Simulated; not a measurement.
# W2C2B, LDA: a self-consistent calculation at fixed positions

Program: an electronic-structure code (development build), plane waves with its own PAW datasets. The cell is a crystal's, with a point defect. It was generated, and needn't be a real material.

## Input

Lengths are in Å, energies in eV and positions fractional. Keys for the starting density, mixing and convergence are left out.

```yaml
crystal:
  lattice:
    - [3.031069, -0.000552, -0.000355]
    - [-1.516013, 2.627796, 0.003802]
    - [-0.000692, 0.008164, 5.910294]
  atoms:
    - { symbol: W, position: [0.017365, 0.007805, 0.991241] }
    - { symbol: W, position: [0.007456, 0.009691, 0.508418] }
    - { symbol: C, position: [0.689226, 0.331052, 0.253549] }
    - { symbol: C, position: [0.677832, 0.371358, 0.746378] }
    - { symbol: B, position: [0.351538, 0.710301, 0.76864] }
kpoints:
  mp_grid: { grid: [7, 7, 3], shift: [0.0, 0.5, 0.0] }
magnetization:
  spin_polarized: false
scf:
  occupations: { method: fermi_dirac }
  lower_state_search: "off"
hamiltonian:
  pseudopotentials: { kind: paw }
  xc: lda
basis:
  ecutwfc: 420
```

## Result

- Free energy: -20892.1374 eV per cell, -4178.4275 eV per atom (its zero depends on the PAW datasets)
- Energy extrapolated to zero smearing: -20892.1044 eV per cell
- Valence electrons: 39
- k-points at the start of the run: 74
- Spin: not polarised

Electrons near each atom are the smooth valence density's integral over a sphere (radii in Å: W 1.40, C 1.06, B 1.15). The spheres may overlap, only waves up to 11 Å⁻¹ are summed, and the values aren't ionic charges.

| Atom | Electrons |
|---|---|
| W 1 | 13.07 |
| W 2 | 12.95 |
| C 3 | 3.76 |
| C 4 | 4.28 |
| B 5 | 3.90 |

Long-wave Fourier components of the smooth valence density, as its integral over the cell times exp(-iG·r), in electrons:

| h k l | d, Å | Re | Im |
|---|---|---|---|
| 0 0 1 | 5.910 | 0.13 | 3.58 |
| 0 0 2 | 2.955 | 8.50 | 0.38 |
| 0 1 0 | 2.627 | 9.84 | -2.68 |
| 1 -1 0 | 2.626 | 9.77 | -2.79 |
| 1 0 0 | 2.625 | 10.1 | 1.71 |
| 0 1 1 | 2.403 | -1.09 | 0.33 |
| 1 -1 -1 | 2.401 | 0.34 | -0.80 |
| 1 0 1 | 2.400 | 0.78 | -0.54 |
| 0 1 -1 | 2.398 | 1.17 | 0.17 |
| 1 -1 1 | 2.398 | -0.42 | 0.32 |
| 1 0 -1 | 2.398 | -0.88 | -0.51 |
| 0 0 3 | 1.970 | -0.03 | 0.93 |
| 0 1 2 | 1.966 | 8.80 | 0.95 |
| 1 -1 -2 | 1.964 | 8.96 | 1.49 |

This state isn't known to be the ground state.
